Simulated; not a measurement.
# Ca2C2O6, Hartree-Fock: a self-consistent calculation at fixed positions

Program: an electronic-structure code (development build), plane waves with its own PAW datasets. The cell is strained, with displaced atoms. It was generated, and needn't be a real material.

## Input

Lengths are in Å, energies in eV and positions fractional. Keys for the starting density, mixing and convergence are left out.

```yaml
crystal:
  lattice:
    - [2.475601, 4.304513, 0.012832]
    - [-2.495357, 4.31592, 0.000868]
    - [0.02041, -2.864338, 5.747617]
  atoms:
    - { symbol: Ca, position: [0.984014, 0.982113, 0.992358] }
    - { symbol: Ca, position: [0.501659, 0.488004, 0.483626] }
    - { symbol: C, position: [0.247142, 0.271884, 0.738259] }
    - { symbol: C, position: [0.764673, 0.747076, 0.269681] }
    - { symbol: O, position: [0.507818, 0.974016, 0.750893] }
    - { symbol: O, position: [0.224312, 0.534555, 0.76533] }
    - { symbol: O, position: [0.008497, 0.22897, 0.767708] }
    - { symbol: O, position: [0.483085, 0.029838, 0.253457] }
    - { symbol: O, position: [0.740851, 0.479542, 0.243566] }
    - { symbol: O, position: [0.028511, 0.761651, 0.254712] }
kpoints:
  mp_grid: { grid: [3, 3, 2], shift: [0, 0, 0] }
magnetization:
  spin_polarized: false
scf:
  occupations: { method: fermi_dirac }
hamiltonian:
  pseudopotentials: { kind: paw }
  xc: hf
basis:
  ecutwfc: 420
```

## Result

The hybrid ran on the mesh above. Its free energy and density were then corrected to a 4×4×3 mesh, by adding the change that a PBE run showed between the two meshes.

- Free energy: -7452.5723 eV per cell, -745.2572 eV per atom (its zero depends on the PAW datasets)
- Valence electrons: 64
- k-points at the start of the run: 10
- Spin: not polarised

Electrons near each atom are the smooth valence density's integral over a sphere (radii in Å: Ca 1.40, C 1.06, O 0.95). The spheres may overlap, only waves up to 11 Å⁻¹ are summed, and the values aren't ionic charges.

| Atom | Electrons |
|---|---|
| Ca 1 | 8.56 |
| Ca 2 | 8.49 |
| C 3 | 5.47 |
| C 4 | 4.89 |
| O 5 | 5.94 |
| O 6 | 6.19 |
| O 7 | 5.95 |
| O 8 | 5.93 |
| O 9 | 6.00 |
| O 10 | 5.96 |

Long-wave Fourier components of the smooth valence density, as the integral over the cell of the density times exp(-iG·r), in electrons:

| h k l | d, Å | Re | Im |
|---|---|---|---|
| 0 0 1 | 5.752 | 0.63 | -0.42 |
| 0 1 0 | 4.183 | 0.84 | 0.60 |
| 1 1 -1 | 4.179 | -0.43 | 2.51 |
| 1 0 0 | 4.176 | 0.73 | -0.70 |
| 0 1 -1 | 3.863 | 1.25 | -0.69 |
| 1 1 0 | 3.861 | 1.12 | 1.96 |
| 1 0 -1 | 3.838 | 0.47 | -1.80 |
| 1 0 1 | 3.054 | 23.4 | 1.92 |
| 0 1 1 | 3.047 | 20.2 | 1.42 |
| 1 1 -2 | 3.044 | 22.0 | 0.01 |
| 0 0 2 | 2.876 | -19.4 | 3.80 |
| 0 1 -2 | 2.699 | -0.52 | 0.49 |
| 1 1 1 | 2.698 | 0.97 | -1.20 |
| 1 0 -2 | 2.683 | -1.00 | 1.15 |

This state isn't known to be the ground state.
